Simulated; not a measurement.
# LaCuGa3, r2SCAN: a self-consistent calculation at fixed positions

Program: an electronic-structure code (development build), plane waves with its own PAW datasets. The cell is a known structure type with other elements put in, at an estimated volume. It was generated, and needn't be a real material.

## Input

Lengths are in Å, energies in eV and positions fractional. Keys for the starting density, mixing and convergence are left out.

```yaml
crystal:
  lattice:
    - [0.0, 4.263684, 0.0]
    - [4.263684, 0.0, 0.0]
    - [2.131842, 2.131842, -5.283995]
  atoms:
    - { symbol: La, position: [0.1276, 0.1276, 0.7448] }
    - { symbol: Cu, position: [0.5153, 0.5153, 0.9694] }
    - { symbol: Ga, position: [0.87958, 0.37958, 0.24084] }
    - { symbol: Ga, position: [0.37958, 0.87958, 0.24084] }
    - { symbol: Ga, position: [0.7422, 0.7422, 0.5156] }
kpoints:
  mp_grid: { grid: [5, 5, 4], shift: [0.0, 0.0, 0.5] }
magnetization:
  spin_polarized: false
scf:
  occupations: { method: fermi_dirac, width: 0.1231 }
  lower_state_search: "off"
hamiltonian:
  pseudopotentials: { kind: paw }
  xc: r2scan
basis:
  ecutwfc: 500
```

## Result

- Free energy: -24269.7044 eV per cell, -4853.9409 eV per atom (its zero depends on the PAW datasets)
- Energy extrapolated to zero smearing: -24269.6692 eV per cell
- Valence electrons: 69
- k-points at the start of the run: 30
- Spin: not polarised

Electrons near each atom are the smooth valence density's integral over a sphere (radii in Å: La 1.40, Cu 1.40, Ga 1.40). The spheres may overlap, only waves up to 11 Å⁻¹ are summed, and the values aren't ionic charges.

| Atom | Electrons |
|---|---|
| La 1 | 8.17 |
| Cu 2 | 18.74 |
| Ga 3 | 12.14 |
| Ga 4 | 12.14 |
| Ga 5 | 12.35 |

Long-wave Fourier components of the smooth valence density, as its integral over the cell times exp(-iG·r), in electrons:

| h k l | d, Å | Re | Im |
|---|---|---|---|
| 0 0 1 | 5.284 | 6.77 | -10.6 |
| 0 1 0 | 3.954 | -12.6 | 7.74 |
| 0 1 1 | 3.954 | -12.6 | -7.74 |
| 1 0 0 | 3.954 | -12.6 | 7.74 |
| 1 0 1 | 3.954 | -12.6 | -7.74 |
| 1 1 1 | 3.015 | 9.37 | 0.00 |
| 1 -1 0 | 3.015 | 9.37 | 0.00 |
| 0 1 2 | 2.716 | -14.5 | 6.75 |
| 0 1 -1 | 2.716 | -14.5 | -6.76 |
| 1 0 2 | 2.716 | -14.5 | 6.75 |
| 1 0 -1 | 2.716 | -14.5 | -6.76 |
| 0 0 2 | 2.642 | 1.20 | 1.35 |
| 1 1 0 | 2.619 | 3.91 | -23.2 |
| 1 1 2 | 2.619 | 3.91 | 23.2 |

This state isn't known to be the ground state.
